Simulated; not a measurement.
# Pd4In2Dy2PtZn2, PBE: a self-consistent calculation at fixed positions

Program: an electronic-structure code (development build), plane waves with its own PAW datasets. The cell is a stack of two films. It was generated, and needn't be a real material.

## Input

Lengths are in Å, energies in eV and positions fractional. Keys for the starting density, mixing and convergence are left out.

```yaml
crystal:
  lattice:
    - [4.557838, -0.028279, -0.010613]
    - [2.30341, -3.931531, -0.107626]
    - [-0.029031, 0.323172, 12.043405]
  atoms:
    - { symbol: Pd, position: [0.962536, 0.63344, 0.128591] }
    - { symbol: Pd, position: [0.322579, 0.98028, 0.488769] }
    - { symbol: Pd, position: [0.655605, 0.319719, 0.313501] }
    - { symbol: Pd, position: [0.996613, 0.659035, 0.663191] }
    - { symbol: In, position: [0.657118, 0.282698, 0.049115] }
    - { symbol: In, position: [0.987315, 0.645213, 0.395525] }
    - { symbol: Dy, position: [0.265535, 0.963198, 0.221016] }
    - { symbol: Dy, position: [0.656713, 0.309394, 0.571556] }
    - { symbol: Pt, position: [0.484323, 0.139426, 0.859437] }
    - { symbol: Zn, position: [0.856502, 0.462778, 0.934179] }
    - { symbol: Zn, position: [0.164125, 0.792928, 0.796013] }
kpoints:
  mp_grid: { grid: [5, 5, 2], shift: [0.0, 0.5, 0.5] }
magnetization:
  spin_polarized: false
scf:
  occupations: { method: fermi_dirac }
  lower_state_search: "off"
hamiltonian:
  pseudopotentials: { kind: paw }
  xc: pbe
basis:
  ecutwfc: 420
```

## Result

- Free energy: -79452.8242 eV per cell, -7222.9840 eV per atom (its zero depends on the PAW datasets)
- Energy extrapolated to zero smearing: -79452.0000 eV per cell
- Valence electrons: 180
- k-points at the start of the run: 25
- Spin: not polarised

Electrons near each atom are the smooth valence density's integral over a sphere (radii in Å: Pd 1.40, In 1.40, Dy 1.40, Pt 1.40, Zn 1.40). The spheres may overlap, only waves up to 11 Å⁻¹ are summed, and the values aren't ionic charges.

| Atom | Electrons |
|---|---|
| Pd 1 | 17.42 |
| Pd 2 | 17.32 |
| Pd 3 | 17.37 |
| Pd 4 | 17.62 |
| In 5 | 11.92 |
| In 6 | 11.58 |
| Dy 7 | 18.07 |
| Dy 8 | 18.01 |
| Pt 9 | 16.92 |
| Zn 10 | 11.66 |
| Zn 11 | 11.99 |

Long-wave Fourier components of the smooth valence density, as its integral over the cell times exp(-iG·r), in electrons:

| h k l | d, Å | Re | Im |
|---|---|---|---|
| 0 0 1 | 12.031 | -8.01 | -7.67 |
| 0 0 2 | 6.015 | -1.81 | -2.68 |
| 0 0 3 | 4.010 | -15.2 | 14.6 |
| 1 1 0 | 3.960 | 4.62 | 10.3 |
| 1 0 0 | 3.917 | 5.51 | 6.50 |
| 0 1 0 | 3.913 | -5.52 | -4.26 |
| 1 1 -1 | 3.796 | 8.34 | 7.77 |
| 0 1 -1 | 3.780 | -3.19 | -0.28 |
| 1 0 1 | 3.750 | 5.25 | 6.87 |
| 1 1 1 | 3.728 | -30.7 | -2.43 |
| 1 0 -1 | 3.700 | 4.14 | 6.03 |
| 0 1 1 | 3.665 | -9.01 | -5.20 |
| 0 1 -2 | 3.362 | -20.7 | -28.5 |
| 1 1 -2 | 3.355 | -12.3 | -6.75 |

This state isn't known to be the ground state.
